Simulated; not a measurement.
# Be2B2Tm, PBE +U: a self-consistent calculation at fixed positions

Program: an electronic-structure code (development build), plane waves with its own PAW datasets. The cell is a known structure type with other elements put in, at an estimated volume. It was generated, and needn't be a real material.

## Input

Lengths are in Å, energies in eV and positions fractional. Keys for the starting density, mixing and convergence are left out.

```yaml
crystal:
  lattice:
    - [0.0, 3.387882, 0.0]
    - [3.387882, 0.0, 0.0]
    - [1.693941, 1.693941, -4.512346]
  atoms:
    - { symbol: Be, position: [0.75, 0.25, 0.5] }
    - { symbol: Be, position: [0.25, 0.75, 0.5] }
    - { symbol: B, position: [0.375, 0.375, 0.25] }
    - { symbol: B, position: [0.625, 0.625, 0.75] }
    - { symbol: Tm, position: [0.0, 0.0, 0.0] }
kpoints:
  mp_grid: { grid: [6, 6, 4], shift: [0.0, 0.0, 0.5] }
magnetization:
  spin_polarized: false
scf:
  occupations: { method: cold, width: 0.2746 }
hamiltonian:
  pseudopotentials: { kind: paw }
  xc: pbe
  hubbard:
    projectors: all-electron-ortho-atomic
    sites: [{ species: Tm, l: f, u_eff: 6.32 }]
basis:
  ecutwfc: 420
```

## Result

- Free energy: -13407.3173 eV per cell, -2681.4635 eV per atom (its zero depends on the PAW datasets)
- Energy extrapolated to zero smearing: -13407.3092 eV per cell
- Valence electrons: 33
- k-points at the start of the run: 42
- Spin: not polarised

Electrons near each atom are the smooth valence density's integral over a sphere (radii in Å: Be 1.31, B 1.15, Tm 1.40). The spheres may overlap, only waves up to 11 Å⁻¹ are summed, and the values aren't ionic charges.

| Atom | Electrons |
|---|---|
| Be 1 | 2.48 |
| Be 2 | 2.48 |
| B 3 | 2.77 |
| B 4 | 2.77 |
| Tm 5 | 21.03 |

Eigenvalues of the Hubbard occupation matrices (for one spin):

- Tm 5 4f: 0.16 0.99 1.00 1.00 1.00 1.00 1.00

Long-wave Fourier components of the smooth valence density, as its integral over the cell times exp(-iG·r), in electrons:

| h k l | d, Å | Re | Im |
|---|---|---|---|
| 0 0 1 | 4.512 | 16.5 | 0.00 |
| 0 1 0 | 3.172 | 14.0 | 0.00 |
| 0 1 1 | 3.172 | 14.0 | 0.00 |
| 1 0 0 | 3.172 | 14.0 | 0.00 |
| 1 0 1 | 3.172 | 14.0 | 0.00 |
| 1 1 1 | 2.396 | 14.5 | 0.00 |
| 1 -1 0 | 2.396 | 14.5 | 0.00 |
| 0 0 2 | 2.256 | 11.7 | 0.00 |
| 0 1 2 | 2.249 | 13.9 | 0.00 |
| 0 1 -1 | 2.249 | 13.9 | 0.00 |
| 1 0 2 | 2.249 | 13.9 | 0.00 |
| 1 0 -1 | 2.249 | 13.9 | 0.00 |
| 1 1 0 | 2.116 | 12.4 | 0.00 |
| 1 1 2 | 2.116 | 12.4 | 0.00 |

This state isn't known to be the ground state.
